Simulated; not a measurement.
# Hg2GeRb4, a composed functional: a self-consistent calculation at fixed positions

Program: an electronic-structure code (development build), plane waves with its own PAW datasets. The cell is disordered. It was generated, and needn't be a real material.

## Input

Lengths are in Å, energies in eV and positions fractional. Keys for the starting density, mixing and convergence are left out.

```yaml
crystal:
  lattice:
    - [7.41733, 0.377615, -0.722174]
    - [0.065352, 6.330143, -0.056563]
    - [0.363235, -0.859801, 6.300822]
  atoms:
    - { symbol: Hg, position: [0.852397, 0.882296, 0.974522] }
    - { symbol: Ge, position: [0.145437, 0.98748, 0.764558] }
    - { symbol: Rb, position: [0.439294, 0.585665, 0.535683] }
    - { symbol: Rb, position: [0.694759, 0.398236, 0.017079] }
    - { symbol: Rb, position: [0.962157, 0.530903, 0.552133] }
    - { symbol: Rb, position: [0.69788, 0.042749, 0.45917] }
    - { symbol: Hg, position: [0.184329, 0.615392, 0.031653] }
kpoints:
  mp_grid: { grid: [3, 3, 3], shift: [0.0, 0.5, 0.5] }
magnetization:
  spin_polarized: false
scf:
  occupations: { method: fermi_dirac }
  lower_state_search: "off"
hamiltonian:
  pseudopotentials: { kind: paw }
  xc:
    exchange: { pbe: { weight: 1.0, kappa: 0.774, mu: 0.2666 } }
    correlation: lda
basis:
  ecutwfc: 420
```

## Result

- Free energy: -45656.2914 eV per cell, -6522.3273 eV per atom (its zero depends on the PAW datasets)
- Energy extrapolated to zero smearing: -45656.2083 eV per cell
- Valence electrons: 90
- k-points at the start of the run: 14
- Spin: not polarised

Electrons near each atom are the smooth valence density's integral over a sphere (radii in Å: Hg 1.40, Ge 1.40, Rb 1.40). The spheres may overlap, only waves up to 11 Å⁻¹ are summed, and the values aren't ionic charges.

| Atom | Electrons |
|---|---|
| Hg 1 | 18.65 |
| Ge 2 | 12.66 |
| Rb 3 | 7.48 |
| Rb 4 | 7.49 |
| Rb 5 | 7.50 |
| Rb 6 | 7.49 |
| Hg 7 | 18.57 |

Long-wave Fourier components of the smooth valence density, as its integral over the cell times exp(-iG·r), in electrons:

| h k l | d, Å | Re | Im |
|---|---|---|---|
| 1 0 0 | 7.442 | 21.8 | 0.69 |
| 0 0 1 | 6.300 | 22.8 | 13.4 |
| 0 1 0 | 6.256 | 0.65 | 23.7 |
| 1 1 0 | 4.926 | 16.3 | 25.0 |
| 1 0 -1 | 4.900 | 10.0 | -10.6 |
| 0 1 -1 | 4.789 | 3.64 | 3.18 |
| 1 0 1 | 4.722 | 22.9 | 7.30 |
| 1 -1 0 | 4.662 | 0.68 | 1.61 |
| 1 1 -1 | 4.164 | -1.65 | 16.0 |
| 0 1 1 | 4.156 | -1.09 | 26.3 |
| 1 -1 1 | 3.903 | 15.0 | 7.79 |
| 2 0 0 | 3.721 | -16.7 | -7.74 |
| 1 1 1 | 3.648 | 17.5 | 25.3 |
| 1 -1 -1 | 3.610 | -5.60 | -13.5 |

This state isn't known to be the ground state.
